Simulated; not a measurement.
# O6Li2Br2, a composed functional: a self-consistent calculation at fixed positions

Program: an electronic-structure code (development build), plane waves with its own PAW datasets. The cell is a known structure type with other elements put in, then strained and with its atoms displaced. It was generated, and needn't be a real material.

## Input

Lengths are in Å, energies in eV and positions fractional. Keys for the starting density, mixing and convergence are left out.

```yaml
crystal:
  lattice:
    - [5.256135, 0.025514, -0.055941]
    - [-2.605972, 4.358455, -0.077294]
    - [-0.052796, -0.114715, 5.048972]
  atoms:
    - { symbol: O, position: [0.36006, 0.097033, 0.913933] }
    - { symbol: O, position: [0.237918, 0.335453, 0.417342] }
    - { symbol: O, position: [0.913752, 0.231641, 0.921068] }
    - { symbol: O, position: [0.652944, 0.929226, 0.406793] }
    - { symbol: O, position: [0.742493, 0.68389, 0.929753] }
    - { symbol: O, position: [0.143943, 0.789126, 0.403818] }
    - { symbol: Li, position: [0.983879, 0.97226, 0.652659] }
    - { symbol: Li, position: [0.993754, 0.014711, 0.18748] }
    - { symbol: Br, position: [0.370381, 0.654803, 0.220878] }
    - { symbol: Br, position: [0.664639, 0.332856, 0.754091] }
kpoints:
  mp_grid: { grid: [4, 4, 4], shift: [0.0, 0.0, 0.0] }
magnetization:
  spin_polarized: false
scf:
  occupations: { method: tetrahedron }
  lower_state_search: "off"
hamiltonian:
  pseudopotentials: { kind: paw }
  xc: { exchange: rpw86, correlation: pbe }
basis:
  ecutwfc: 420
```

## Result

- Free energy: -9475.2451 eV per cell, -947.5245 eV per atom (its zero depends on the PAW datasets)
- Valence electrons: 56
- k-points at the start of the run: 36
- Spin: not polarised

Electrons near each atom are the smooth valence density's integral over a sphere (radii in Å: O 0.95, Li 1.40, Br 1.40). The spheres may overlap, only waves up to 11 Å⁻¹ are summed, and the values aren't ionic charges.

| Atom | Electrons |
|---|---|
| O 1 | 5.71 |
| O 2 | 5.68 |
| O 3 | 5.62 |
| O 4 | 5.76 |
| O 5 | 5.64 |
| O 6 | 5.59 |
| Li 7 | 3.62 |
| Li 8 | 4.20 |
| Br 9 | 7.23 |
| Br 10 | 7.14 |

Long-wave Fourier components of the smooth valence density, as its integral over the cell times exp(-iG·r), in electrons:

| h k l | d, Å | Re | Im |
|---|---|---|---|
| 0 0 1 | 5.044 | 1.07 | -1.33 |
| 1 0 0 | 4.521 | 1.09 | -0.35 |
| 1 -1 0 | 4.485 | 3.99 | 2.27 |
| 0 1 0 | 4.368 | 6.20 | -0.53 |
| 1 0 -1 | 3.439 | 8.08 | 6.76 |
| 0 1 -1 | 3.381 | -9.09 | -3.89 |
| 1 -1 1 | 3.362 | 9.70 | -4.35 |
| 1 -1 -1 | 3.341 | -7.40 | -4.11 |
| 1 0 1 | 3.299 | -8.64 | 6.90 |
| 0 1 1 | 3.228 | 6.59 | -4.76 |
| 2 -1 0 | 2.627 | -2.40 | 2.44 |
| 1 1 0 | 2.557 | -1.51 | -0.43 |
| 1 -2 0 | 2.537 | -3.96 | -1.11 |
| 0 0 2 | 2.522 | 6.16 | 16.9 |

This state isn't known to be the ground state.
